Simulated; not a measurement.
# Ca2ClF2, a composed functional: a self-consistent calculation at fixed positions

Program: an electronic-structure code (development build), plane waves with its own PAW datasets. The cell is a crystal's, with a point defect. It was generated, and needn't be a real material.

## Input

Lengths are in Å, energies in eV and positions fractional. Keys for the starting density, mixing and convergence are left out.

```yaml
crystal:
  lattice:
    - [3.979348, 0.090984, 0.072226]
    - [0.090984, 4.012296, -0.087761]
    - [0.126461, -0.153661, 7.153072]
  atoms:
    - { symbol: Ca, position: [0.23969, 0.211784, 0.206286] }
    - { symbol: Ca, position: [0.76753, 0.774908, 0.800467] }
    - { symbol: Cl, position: [0.232468, 0.244546, 0.665274] }
    - { symbol: F, position: [0.782388, 0.256018, 0.996582] }
    - { symbol: F, position: [0.312713, 0.7225, 0.004927] }
kpoints:
  mp_grid: { grid: [3, 3, 2], shift: [0, 0, 0] }
magnetization:
  spin_polarized: false
scf:
  occupations: { method: fermi_dirac }
hamiltonian:
  pseudopotentials: { kind: paw }
  xc:
    exchange: pbe
    correlation: pbe
    exx: { coeff: 0.299, omega: 0.141 }
basis:
  ecutwfc: 420
```

## Result

The hybrid ran on the mesh above. Its free energy and density were then corrected to a 5×5×3 mesh, by adding the change that a PBE run showed between the two meshes.

- Free energy: -6341.1439 eV per cell, -1268.2288 eV per atom (its zero depends on the PAW datasets)
- Valence electrons: 41
- k-points at the start of the run: 10
- Spin: not polarised

Electrons near each atom are the smooth valence density's integral over a sphere (radii in Å: Ca 1.40, Cl 1.28, F 0.96). The spheres may overlap, only waves up to 11 Å⁻¹ are summed, and the values aren't ionic charges.

| Atom | Electrons |
|---|---|
| Ca 1 | 8.25 |
| Ca 2 | 8.31 |
| Cl 3 | 6.27 |
| F 4 | 6.75 |
| F 5 | 6.75 |

Long-wave Fourier components of the smooth valence density, as its integral over the cell times exp(-iG·r), in electrons:

| h k l | d, Å | Re | Im |
|---|---|---|---|
| 0 0 1 | 7.144 | 15.4 | 5.19 |
| 0 1 0 | 4.006 | 1.53 | -4.77 |
| 1 0 0 | 3.974 | 0.59 | -4.39 |
| 0 0 2 | 3.572 | -0.53 | -3.38 |
| 0 1 -1 | 3.563 | 7.03 | 2.72 |
| 1 0 1 | 3.529 | -9.45 | 3.54 |
| 0 1 1 | 3.430 | -8.11 | 1.97 |
| 1 0 -1 | 3.419 | 7.31 | 1.89 |
| 1 1 0 | 2.890 | -3.08 | -3.21 |
| 1 -1 0 | 2.758 | 3.70 | 3.31 |
| 0 1 -2 | 2.727 | 4.97 | 1.76 |
| 1 0 2 | 2.707 | -10.7 | 2.01 |
| 1 1 -1 | 2.684 | 11.2 | 0.37 |
| 1 1 1 | 2.674 | 6.38 | -4.73 |

This state isn't known to be the ground state.
